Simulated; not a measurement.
# Se4Tb2Rb2, PBE +U: a self-consistent calculation at fixed positions

Program: an electronic-structure code (development build), plane waves with its own PAW datasets. The cell matches entry 4318775 of the Crystallography Open Database, at 1.001 times its volume per atom.

## Input

Lengths are in Å, energies in eV and positions fractional. Keys for the starting density, mixing and convergence are left out.

```yaml
crystal:
  lattice:
    - [4.22073604, 2.43683816, 15.75786801]
    - [-2.11036802, 1.21841908, 7.878934]
    - [0.0, -2.43683816, 7.878934]
  atoms:
    - { symbol: Se, position: [0.11636, 0.23272, 0.23272] }
    - { symbol: Se, position: [0.61636, 0.23272, 0.23272] }
    - { symbol: Se, position: [0.38364, 0.76728, 0.76728] }
    - { symbol: Se, position: [0.88364, 0.76728, 0.76728] }
    - { symbol: Tb, position: [0.25, 0.5, 0.5], spin: 6.0 }
    - { symbol: Tb, position: [0.75, 0.5, 0.5], spin: -6.0 }
    - { symbol: Rb, position: [0.0, 0.0, 0.0] }
    - { symbol: Rb, position: [0.5, 0.0, 0.0] }
kpoints:
  mp_grid: { grid: [3, 5, 5], shift: [0.5, 0.0, 0.0] }
magnetization:
  spin_polarized: true
scf:
  occupations: { method: methfessel_paxton, width: 0.0996 }
hamiltonian:
  pseudopotentials: { kind: paw }
  xc: pbe
  hubbard:
    projectors: all-electron-ortho-atomic
    sites: [{ species: Tb, l: f, u_eff: 3.32 }]
basis:
  ecutwfc: 420
```

## Result

- Free energy: -48311.7850 eV per cell, -6038.9731 eV per atom (its zero depends on the PAW datasets)
- Energy extrapolated to zero smearing: -48311.7850 eV per cell
- Valence electrons: 120
- k-points at the start of the run: 24
- Spin: collinear
- Total spin moment of the cell: about 0.0 μB

Electrons near each atom are the smooth valence density's integral over a sphere (radii in Å: Se 1.40, Tb 1.40, Rb 1.40). The spheres may overlap, only waves up to 11 Å⁻¹ are summed, and the values aren't ionic charges. The spin moments are the program's own, from other spheres that don't overlap.

| Atom | Electrons | Spin moment, μB |
|---|---|---|
| Se 1 | 15.13 | -0.01 |
| Se 2 | 15.13 | 0.01 |
| Se 3 | 15.13 | -0.01 |
| Se 4 | 15.13 | 0.01 |
| Tb 5 | 16.61 | 5.96 |
| Tb 6 | 16.61 | -5.96 |
| Rb 7 | 7.46 | 0.00 |
| Rb 8 | 7.46 | 0.00 |

Long-wave Fourier components of the smooth valence density, as its integral over the cell times exp(-iG·r), in electrons:

| h k l | d, Å | Re | Im |
|---|---|---|---|
| 2 1 1 | 7.879 | -38.3 | 0.00 |
| 4 2 2 | 3.939 | -2.27 | 0.00 |
| 2 0 0 | 3.612 | -10.4 | 0.00 |
| 0 0 1 | 3.612 | -10.4 | 0.00 |
| 0 1 0 | 3.612 | -10.4 | 0.00 |
| 0 1 1 | 3.492 | -11.5 | 0.00 |
| 2 0 1 | 3.492 | -11.5 | 0.00 |
| 2 1 0 | 3.492 | -11.5 | 0.00 |
| 4 1 1 | 3.109 | 73.0 | 0.00 |
| 2 1 2 | 3.109 | 73.0 | 0.00 |
| 2 2 1 | 3.109 | 73.0 | 0.00 |
| 2 2 2 | 2.892 | 7.69 | 0.00 |
| 4 1 2 | 2.892 | 7.69 | 0.00 |
| 4 2 1 | 2.892 | 7.69 | 0.00 |

This state isn't known to be the ground state. An open f shell has many self-consistent states, and a run often ends in a higher one.
